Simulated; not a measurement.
# Li4Co2Sn2S8, r2SCAN: a self-consistent calculation at fixed positions

Program: an electronic-structure code (development build), plane waves with its own PAW datasets. The cell is strained, with displaced atoms. It was generated, and needn't be a real material.

## Input

Lengths are in Å, energies in eV and positions fractional. Keys for the starting density, mixing and convergence are left out.

```yaml
crystal:
  lattice:
    - [6.574341, 0.036581, 0.147038]
    - [0.038745, 6.394811, -0.161794]
    - [0.185782, -0.191213, 7.959355]
  atoms:
    - { symbol: Li, position: [0.293979, 0.15858, 0.445344] }
    - { symbol: Li, position: [0.80827, 0.831237, 0.946158] }
    - { symbol: Li, position: [0.308947, 0.678174, 0.209368] }
    - { symbol: Li, position: [0.809974, 0.334907, 0.711522] }
    - { symbol: Co, position: [0.79231, 0.319807, 0.202291] }
    - { symbol: Co, position: [0.292631, 0.667868, 0.695538] }
    - { symbol: Sn, position: [0.290172, 0.174082, 0.955572] }
    - { symbol: Sn, position: [0.796244, 0.825773, 0.45508] }
    - { symbol: S, position: [0.434615, 0.322071, 0.20338] }
    - { symbol: S, position: [0.920683, 0.666387, 0.693751] }
    - { symbol: S, position: [0.928452, 0.164109, 0.961945] }
    - { symbol: S, position: [0.429491, 0.817297, 0.463483] }
    - { symbol: S, position: [0.4271, 0.835429, 0.958015] }
    - { symbol: S, position: [0.92165, 0.166004, 0.452058] }
    - { symbol: S, position: [0.422081, 0.340377, 0.71148] }
    - { symbol: S, position: [0.930026, 0.639477, 0.209923] }
kpoints:
  mp_grid: { grid: [3, 3, 3], shift: [0.5, 0.0, 0.5] }
magnetization:
  spin_polarized: false
scf:
  occupations: { method: fermi_dirac, width: 0.0256 }
  lower_state_search: "off"
hamiltonian:
  pseudopotentials: { kind: paw }
  xc: r2scan
basis:
  ecutwfc: 500
```

## Result

- Free energy: -30417.2461 eV per cell, -1901.0779 eV per atom (its zero depends on the PAW datasets)
- Energy extrapolated to zero smearing: -30417.2225 eV per cell
- Valence electrons: 122
- k-points at the start of the run: 14
- Spin: not polarised

Electrons near each atom are the smooth valence density's integral over a sphere (radii in Å: Li 1.40, Co 1.39, Sn 1.40, S 1.32). The spheres may overlap, only waves up to 11 Å⁻¹ are summed, and the values aren't ionic charges.

| Atom | Electrons |
|---|---|
| Li 1 | 2.86 |
| Li 2 | 2.92 |
| Li 3 | 2.92 |
| Li 4 | 2.95 |
| Co 5 | 16.52 |
| Co 6 | 16.39 |
| Sn 7 | 12.44 |
| Sn 8 | 12.45 |
| S 9 | 5.41 |
| S 10 | 5.44 |
| S 11 | 5.45 |
| S 12 | 5.43 |
| S 13 | 5.39 |
| S 14 | 5.41 |
| S 15 | 5.39 |
| S 16 | 5.42 |

Long-wave Fourier components of the smooth valence density, as its integral over the cell times exp(-iG·r), in electrons:

| h k l | d, Å | Re | Im |
|---|---|---|---|
| 0 0 1 | 7.946 | -0.82 | -0.48 |
| 1 0 0 | 6.569 | 0.45 | 0.17 |
| 0 1 0 | 6.389 | -4.12 | -0.66 |
| 1 0 1 | 5.181 | 25.5 | -16.3 |
| 0 1 -1 | 5.104 | 19.2 | -22.7 |
| 1 0 -1 | 4.952 | -30.4 | -1.05 |
| 0 1 1 | 4.862 | -16.8 | -24.0 |
| 1 1 0 | 4.611 | 7.38 | -2.06 |
| 1 -1 0 | 4.550 | -7.07 | 3.05 |
| 1 -1 1 | 4.068 | -10.8 | -6.19 |
| 1 1 -1 | 3.994 | 5.67 | -11.6 |
| 1 1 1 | 3.982 | -11.7 | -8.60 |
| 0 0 2 | 3.973 | -5.94 | -6.49 |
| 1 -1 -1 | 3.838 | 6.04 | -13.8 |

This state isn't known to be the ground state.
